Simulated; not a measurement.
# AsH3, PBE: a self-consistent calculation at fixed positions

Program: an electronic-structure code (development build), plane waves with its own PAW datasets. The system is an isolated atom, molecule or cluster in a periodic box.

## Input

Lengths are in Å, energies in eV and positions fractional. Keys for the starting density, mixing and convergence are left out.

```yaml
crystal:
  lattice:
    - [13.13335, 0.0, 0.0]
    - [0.0, 13.532739, 0.0]
    - [0.0, 0.0, 13.865128]
  atoms:
    - { symbol: As, position: [0.554611138, 0.482253816, 0.514760092] }
    - { symbol: H, position: [0.536759351, 0.520815233, 0.421882004] }
    - { symbol: H, position: [0.531938255, 0.567755794, 0.578117996] }
    - { symbol: H, position: [0.445388862, 0.432244206, 0.527895895] }
kpoints:
  mp_grid: { grid: [1, 1, 1], shift: [0.0, 0.0, 0.0] }
magnetization:
  spin_polarized: false
scf:
  occupations: { method: fermi_dirac }
  lower_state_search: "off"
hamiltonian:
  pseudopotentials: { kind: paw }
  xc: pbe
basis:
  ecutwfc: 420
```

## Result

- Free energy: -4903.0629 eV per cell, -1225.7657 eV per atom (its zero depends on the PAW datasets)
- Energy extrapolated to zero smearing: -4903.0629 eV per cell
- Valence electrons: 18
- k-points at the start of the run: 1
- Spin: not polarised

Electrons near each atom are the smooth valence density's integral over a sphere (radii in Å: As 1.40, H 0.66). The spheres may overlap, only waves up to 11 Å⁻¹ are summed, and the values aren't ionic charges.

| Atom | Electrons |
|---|---|
| As 1 | 14.55 |
| H 2 | 0.78 |
| H 3 | 0.72 |
| H 4 | 0.65 |

Long-wave Fourier components of the smooth valence density, as its integral over the cell times exp(-iG·r), in electrons:

| h k l | d, Å | Re | Im |
|---|---|---|---|
| 0 0 1 | 13.865 | -17.3 | 1.55 |
| 0 1 0 | 13.533 | -17.3 | -1.53 |
| 1 0 0 | 13.133 | -16.6 | 5.02 |
| 0 1 1 | 9.684 | 16.7 | 0.10 |
| 0 1 -1 | 9.684 | 16.5 | 2.99 |
| 1 0 1 | 9.535 | 15.5 | -6.26 |
| 1 0 -1 | 9.535 | 16.3 | -3.43 |
| 1 1 0 | 9.425 | 16.3 | -3.50 |
| 1 -1 0 | 9.425 | 15.6 | -6.25 |
| 1 1 1 | 7.795 | -15.4 | 4.66 |
| 1 1 -1 | 7.795 | -16.0 | 1.99 |
| 1 -1 1 | 7.795 | -14.5 | 7.42 |
| 1 -1 -1 | 7.795 | -15.4 | 4.79 |
| 0 0 2 | 6.933 | 15.4 | -2.88 |

This state isn't known to be the ground state.
